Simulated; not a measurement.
# SmCuGa3, PBE: a self-consistent calculation at fixed positions

Program: an electronic-structure code (development build), plane waves with its own PAW datasets. The cell is strained, with displaced atoms. It was generated, and needn't be a real material.

## Input

Lengths are in Å, energies in eV and positions fractional. Keys for the starting density, mixing and convergence are left out.

```yaml
crystal:
  lattice:
    - [-0.048638, 4.195567, 0.040354]
    - [4.193432, -0.048638, -0.002505]
    - [2.075587, 2.022065, -5.291267]
  atoms:
    - { symbol: Sm, position: [0.197026, 0.157851, 0.719377] }
    - { symbol: Cu, position: [0.505738, 0.521999, 0.955317] }
    - { symbol: Ga, position: [0.861838, 0.401814, 0.220462] }
    - { symbol: Ga, position: [0.42391, 0.907431, 0.195768] }
    - { symbol: Ga, position: [0.770064, 0.726482, 0.492402] }
kpoints:
  mp_grid: { grid: [5, 5, 4], shift: [0.5, 0.5, 0.0] }
magnetization:
  spin_polarized: true
scf:
  occupations: { method: fermi_dirac, width: 0.0359 }
hamiltonian:
  pseudopotentials: { kind: paw }
  xc: pbe
basis:
  ecutwfc: 420
```

## Result

- Free energy: -26220.7294 eV per cell, -5244.1459 eV per atom (its zero depends on the PAW datasets)
- Energy extrapolated to zero smearing: -26220.7018 eV per cell
- Valence electrons: 74
- k-points at the start of the run: 51
- Spin: collinear
- Total spin moment of the cell: about 5.8 μB

Electrons near each atom are the smooth valence density's integral over a sphere (radii in Å: Sm 1.40, Cu 1.40, Ga 1.40). The spheres may overlap, only waves up to 11 Å⁻¹ are summed, and the values aren't ionic charges. The spin moments are the program's own, from other spheres that don't overlap.

| Atom | Electrons | Spin moment, μB |
|---|---|---|
| Sm 1 | 13.72 | 5.55 |
| Cu 2 | 18.77 | 0.01 |
| Ga 3 | 12.21 | 0.00 |
| Ga 4 | 12.19 | 0.00 |
| Ga 5 | 12.30 | 0.00 |

Long-wave Fourier components of the smooth valence density, as its integral over the cell times exp(-iG·r), in electrons:

| h k l | d, Å | Re | Im |
|---|---|---|---|
| 0 0 1 | 5.309 | 8.74 | -5.07 |
| 1 0 0 | 3.927 | -13.8 | 3.72 |
| 0 1 1 | 3.901 | -5.40 | -3.96 |
| 0 1 0 | 3.898 | -11.4 | 3.10 |
| 1 0 1 | 3.875 | -5.67 | -6.86 |
| 1 -1 0 | 3.000 | 13.8 | -4.43 |
| 1 1 1 | 2.931 | 13.0 | -1.03 |
| 1 0 -1 | 2.731 | -26.8 | -7.11 |
| 0 1 2 | 2.706 | -19.0 | 6.08 |
| 0 1 -1 | 2.704 | -17.5 | -5.31 |
| 1 0 2 | 2.680 | -16.1 | 7.21 |
| 0 0 2 | 2.655 | -1.50 | -3.15 |
| 1 -1 -1 | 2.628 | -0.86 | -22.6 |
| 1 -1 1 | 2.596 | -0.69 | 30.0 |

This state isn't known to be the ground state. An open f shell has many self-consistent states, and a run often ends in a higher one.
